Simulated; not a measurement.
# Mg2Cl4O4H8, PBE: a self-consistent calculation at fixed positions

Program: an electronic-structure code (development build), plane waves with its own PAW datasets. The cell is a slab in vacuum. It was generated, and needn't be a real material.

## Input

Lengths are in Å, energies in eV and positions fractional. Keys for the starting density, mixing and convergence are left out.

```yaml
crystal:
  lattice:
    - [5.565847, 0.0, 0.0]
    - [-0.509921, 5.498464, 0.0]
    - [0.0, 0.0, 18.435032]
  atoms:
    - { symbol: Mg, position: [0.022128, 0.014374, 0.055535] }
    - { symbol: Mg, position: [0.095305, 0.078747, 0.240194] }
    - { symbol: Cl, position: [0.294809, 0.287998, 0.135983] }
    - { symbol: Cl, position: [0.369679, 0.351609, 0.320158] }
    - { symbol: Cl, position: [0.817946, 0.808413, 0.161114] }
    - { symbol: Cl, position: [0.893298, 0.865705, 0.349915] }
    - { symbol: O, position: [0.251867, 0.778693, 0.054001] }
    - { symbol: O, position: [0.334579, 0.842714, 0.242961] }
    - { symbol: O, position: [0.779016, 0.248209, 0.052785] }
    - { symbol: O, position: [0.863905, 0.311285, 0.242322] }
    - { symbol: H, position: [0.396963, 0.774142, 0.024614] }
    - { symbol: H, position: [0.467477, 0.832431, 0.212301] }
    - { symbol: H, position: [0.261366, 0.636742, 0.081769] }
    - { symbol: H, position: [0.336923, 0.692563, 0.269139] }
    - { symbol: H, position: [0.648457, 0.262259, 0.08105] }
    - { symbol: H, position: [0.722579, 0.319693, 0.268858] }
    - { symbol: H, position: [0.782138, 0.400717, 0.025476] }
    - { symbol: H, position: [0.854058, 0.455746, 0.214248] }
kpoints:
  mp_grid: { grid: [3, 4, 1], shift: [0.0, 0.5, 0.0] }
magnetization:
  spin_polarized: false
scf:
  occupations: { method: gaussian, width: 0.2179 }
  lower_state_search: "off"
hamiltonian:
  pseudopotentials: { kind: paw }
  xc: pbe
basis:
  ecutwfc: 420
```

## Result

- Free energy: -10571.0711 eV per cell, -587.2817 eV per atom (its zero depends on the PAW datasets)
- Energy extrapolated to zero smearing: -10571.0024 eV per cell
- Valence electrons: 80
- k-points at the start of the run: 6
- Spin: not polarised

Electrons near each atom are the smooth valence density's integral over a sphere (radii in Å: Mg 1.40, Cl 1.28, O 0.95, H 0.66). The spheres may overlap, only waves up to 11 Å⁻¹ are summed, and the values aren't ionic charges.

| Atom | Electrons |
|---|---|
| Mg 1 | 9.38 |
| Mg 2 | 9.57 |
| Cl 3 | 6.27 |
| Cl 4 | 6.19 |
| Cl 5 | 6.27 |
| Cl 6 | 6.08 |
| O 7 | 6.06 |
| O 8 | 6.09 |
| O 9 | 6.09 |
| O 10 | 6.10 |
| H 11 | 1.02 |
| H 12 | 1.14 |
| H 13 | 1.11 |
| H 14 | 1.06 |
| H 15 | 1.23 |
| H 16 | 1.14 |
| H 17 | 1.01 |
| H 18 | 1.09 |

Long-wave Fourier components of the smooth valence density, as its integral over the cell times exp(-iG·r), in electrons:

| h k l | d, Å | Re | Im |
|---|---|---|---|
| 0 0 1 | 18.435 | 26.3 | -57.1 |
| 0 0 2 | 9.217 | -15.5 | -18.9 |
| 0 0 3 | 6.145 | 8.73 | -1.30 |
| 1 0 0 | 5.542 | 17.0 | -7.02 |
| 0 1 0 | 5.498 | 17.3 | -5.45 |
| 1 0 1 | 5.307 | 1.61 | -13.3 |
| 1 0 -1 | 5.307 | 13.7 | 8.49 |
| 0 1 1 | 5.269 | 3.13 | -13.4 |
| 0 1 -1 | 5.269 | 12.7 | 8.95 |
| 1 0 2 | 4.750 | -2.48 | -1.54 |
| 1 0 -2 | 4.750 | 1.87 | 9.76 |
| 0 1 2 | 4.722 | -2.76 | -2.39 |
| 0 1 -2 | 4.722 | 1.33 | 9.45 |
| 0 0 4 | 4.609 | 11.1 | -19.0 |

This state isn't known to be the ground state.
